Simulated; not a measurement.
# Cr2O6H2, PBE: a self-consistent calculation at fixed positions

Program: an electronic-structure code (development build), plane waves with its own PAW datasets. The cell is a crystal's, with a point defect. It was generated, and needn't be a real material.

## Input

Lengths are in Å, energies in eV and positions fractional. Keys for the starting density, mixing and convergence are left out.

```yaml
crystal:
  lattice:
    - [2.356071, 1.368005, 3.845232]
    - [-2.344865, 1.322629, 3.85454]
    - [-0.033693, -2.738182, 3.86693]
  atoms:
    - { symbol: Cr, position: [0.236981, 0.269317, 0.241493] }
    - { symbol: Cr, position: [0.744633, 0.744393, 0.749284] }
    - { symbol: O, position: [0.721618, 0.780087, 0.264296] }
    - { symbol: O, position: [0.247189, 0.706098, 0.793724] }
    - { symbol: O, position: [0.778867, 0.244973, 0.719947] }
    - { symbol: O, position: [0.295779, 0.202171, 0.746933] }
    - { symbol: O, position: [0.744394, 0.294044, 0.230838] }
    - { symbol: H, position: [0.229378, 0.719575, 0.301722] }
    - { symbol: O, position: [0.992053, 0.000287, 0.99905] }
    - { symbol: H, position: [0.48224, 0.496612, 0.513688] }
kpoints:
  mp_grid: { grid: [5, 5, 5], shift: [0.5, 0.0, 0.0] }
magnetization:
  spin_polarized: false
scf:
  occupations: { method: fermi_dirac }
  lower_state_search: "off"
hamiltonian:
  pseudopotentials: { kind: paw }
  xc: pbe
basis:
  ecutwfc: 420
```

## Result

- Free energy: -10170.0245 eV per cell, -1017.0024 eV per atom (its zero depends on the PAW datasets)
- Energy extrapolated to zero smearing: -10169.8318 eV per cell
- Valence electrons: 66
- k-points at the start of the run: 63
- Spin: not polarised

Electrons near each atom are the smooth valence density's integral over a sphere (radii in Å: Cr 1.40, O 0.95, H 0.66). The spheres may overlap, only waves up to 11 Å⁻¹ are summed, and the values aren't ionic charges.

| Atom | Electrons |
|---|---|
| Cr 1 | 13.03 |
| Cr 2 | 13.02 |
| O 3 | 5.56 |
| O 4 | 5.56 |
| O 5 | 5.54 |
| O 6 | 5.56 |
| O 7 | 5.53 |
| H 8 | 0.55 |
| O 9 | 5.53 |
| H 10 | 0.48 |

Long-wave Fourier components of the smooth valence density, as its integral over the cell times exp(-iG·r), in electrons:

| h k l | d, Å | Re | Im |
|---|---|---|---|
| 1 0 0 | 3.862 | 3.17 | 4.39 |
| 0 0 1 | 3.860 | 4.80 | 4.05 |
| 1 1 1 | 3.855 | 4.45 | 4.36 |
| 0 1 0 | 3.813 | 2.06 | -3.98 |
| 0 1 1 | 3.361 | -9.94 | 2.08 |
| 1 1 0 | 3.322 | -9.85 | -0.24 |
| 1 0 1 | 3.313 | -1.83 | -2.73 |
| 1 0 -1 | 2.375 | 9.09 | -0.95 |
| 1 1 2 | 2.369 | 15.3 | 1.03 |
| 2 1 1 | 2.356 | 15.1 | 2.84 |
| 1 2 1 | 2.350 | 9.53 | 0.73 |
| 1 -1 0 | 2.350 | 14.4 | 1.64 |
| 0 1 -1 | 2.336 | 14.3 | -0.92 |
| 0 1 2 | 2.031 | -1.21 | 2.61 |

This state isn't known to be the ground state.
